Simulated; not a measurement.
# W2Mg2, a composed functional: a self-consistent calculation at fixed positions

Program: an electronic-structure code (development build), plane waves with its own PAW datasets. The cell is strained, with displaced atoms. It was generated, and needn't be a real material.

## Input

Lengths are in Å, energies in eV and positions fractional. Keys for the starting density, mixing and convergence are left out.

```yaml
crystal:
  lattice:
    - [4.469672, 0.006901, 0.041359]
    - [0.008347, 5.519029, 0.103796]
    - [0.070546, 0.090266, 4.792976]
  atoms:
    - { symbol: W, position: [0.061095, 0.230954, 0.295023], spin: 1.0 }
    - { symbol: W, position: [0.046603, 0.832648, 0.847736], spin: 1.0 }
    - { symbol: Mg, position: [0.535939, 0.646778, 0.282917] }
    - { symbol: Mg, position: [0.557502, 0.300634, 0.776678] }
kpoints:
  mp_grid: { grid: [2, 2, 2], shift: [0, 0, 0] }
magnetization:
  spin_polarized: true
scf:
  occupations: { method: fermi_dirac, width: 0.0668 }
hamiltonian:
  pseudopotentials: { kind: paw }
  xc:
    exchange: hjs_pbesol
    correlation: pbesol
    exx: { coeff: 0.177, omega: 0.283 }
basis:
  ecutwfc: 420
```

## Result

The hybrid ran on the mesh above. Its free energy and density were then corrected to a 4×3×4 mesh, by adding the change that a PBEsol run showed between the two meshes.

- Free energy: -24381.3512 eV per cell, -6095.3378 eV per atom (its zero depends on the PAW datasets)
- Valence electrons: 48
- k-points at the start of the run: 8
- Spin: collinear
- Total spin moment of the cell: about 0.7 μB

Electrons near each atom are the smooth valence density's integral over a sphere (radii in Å: W 1.40, Mg 1.40). The spheres may overlap, only waves up to 11 Å⁻¹ are summed, and the values aren't ionic charges. The spin moments are the program's own, from other spheres that don't overlap.

| Atom | Electrons | Spin moment, μB |
|---|---|---|
| W 1 | 11.87 | -2.90 |
| W 2 | 11.88 | 3.10 |
| Mg 3 | 8.75 | 0.05 |
| Mg 4 | 8.73 | 0.00 |

Long-wave Fourier components of the smooth valence density, as its integral over the cell times exp(-iG·r), in electrons:

| h k l | d, Å | Re | Im |
|---|---|---|---|
| 0 1 0 | 5.516 | -0.96 | -2.80 |
| 0 0 1 | 4.790 | 2.86 | -1.51 |
| 1 0 0 | 4.469 | 3.58 | -2.05 |
| 0 1 1 | 3.686 | 1.28 | 9.25 |
| 0 1 -1 | 3.551 | 3.99 | -0.42 |
| 1 1 0 | 3.476 | 11.8 | -3.30 |
| 1 -1 0 | 3.468 | 11.4 | -3.54 |
| 1 0 1 | 3.307 | 0.79 | -1.03 |
| 1 0 -1 | 3.229 | 4.57 | 0.16 |
| 1 1 1 | 2.872 | -18.1 | 14.0 |
| 1 -1 -1 | 2.816 | -23.1 | -0.10 |
| 1 -1 1 | 2.802 | 20.7 | -14.6 |
| 1 1 -1 | 2.758 | 24.2 | -0.49 |
| 0 2 0 | 2.758 | -16.8 | 1.64 |

This state isn't known to be the ground state.
